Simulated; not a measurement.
# Ge2BaAl2, PBE: a self-consistent calculation at fixed positions

Program: an electronic-structure code (development build), plane waves with its own PAW datasets. The cell is a known structure type with other elements put in, at an estimated volume, with no exact symmetry. It was generated, and needn't be a real material.

## Input

Lengths are in Å, energies in eV and positions fractional. Keys for the starting density, mixing and convergence are left out.

```yaml
crystal:
  lattice:
    - [-0.05251511, 4.13840975, -0.0300033]
    - [4.24931287, -0.05251511, -0.00616454]
    - [2.10830765, 2.09117228, -6.66299765]
  atoms:
    - { symbol: Ge, position: [0.317286, 0.3408, 0.239358] }
    - { symbol: Ge, position: [0.598541, 0.619763, 0.761216] }
    - { symbol: Ba, position: [0.993567, 0.991566, 0.999894] }
    - { symbol: Al, position: [0.801324, 0.283474, 0.473203] }
    - { symbol: Al, position: [0.243011, 0.769526, 0.471925] }
kpoints:
  mp_grid: { grid: [5, 5, 3], shift: [0.0, 0.5, 0.5] }
magnetization:
  spin_polarized: false
scf:
  occupations: { method: fermi_dirac, width: 0.12 }
  lower_state_search: "off"
hamiltonian:
  pseudopotentials: { kind: paw }
  xc: pbe
basis:
  ecutwfc: 420
```

## Result

- Free energy: -15615.5035 eV per cell, -3123.1007 eV per atom (its zero depends on the PAW datasets)
- Energy extrapolated to zero smearing: -15615.4718 eV per cell
- Valence electrons: 44
- k-points at the start of the run: 38
- Spin: not polarised

Electrons near each atom are the smooth valence density's integral over a sphere (radii in Å: Ge 1.40, Ba 1.40, Al 1.40). The spheres may overlap, only waves up to 11 Å⁻¹ are summed, and the values aren't ionic charges.

| Atom | Electrons |
|---|---|
| Ge 1 | 13.19 |
| Ge 2 | 12.87 |
| Ba 3 | 7.40 |
| Al 4 | 2.08 |
| Al 5 | 2.00 |

Long-wave Fourier components of the smooth valence density, as its integral over the cell times exp(-iG·r), in electrons:

| h k l | d, Å | Re | Im |
|---|---|---|---|
| 0 0 1 | 6.644 | 5.23 | -0.73 |
| 0 1 1 | 4.050 | -12.7 | -1.92 |
| 0 1 0 | 4.043 | -9.13 | -1.52 |
| 1 0 1 | 3.966 | -12.9 | -4.53 |
| 1 0 0 | 3.934 | -8.07 | -3.56 |
| 0 0 2 | 3.322 | -15.0 | 0.54 |
| 0 1 2 | 3.071 | 13.8 | 1.50 |
| 0 1 -1 | 3.061 | 17.7 | 1.92 |
| 1 0 2 | 3.046 | 13.6 | 2.87 |
| 1 -1 0 | 3.002 | 21.6 | 2.67 |
| 1 0 -1 | 3.002 | 16.8 | 3.93 |
| 1 1 1 | 2.927 | 19.5 | 7.43 |
| 1 -1 1 | 2.744 | 4.81 | 0.23 |
| 1 -1 -1 | 2.727 | 4.42 | 0.07 |

This state isn't known to be the ground state.
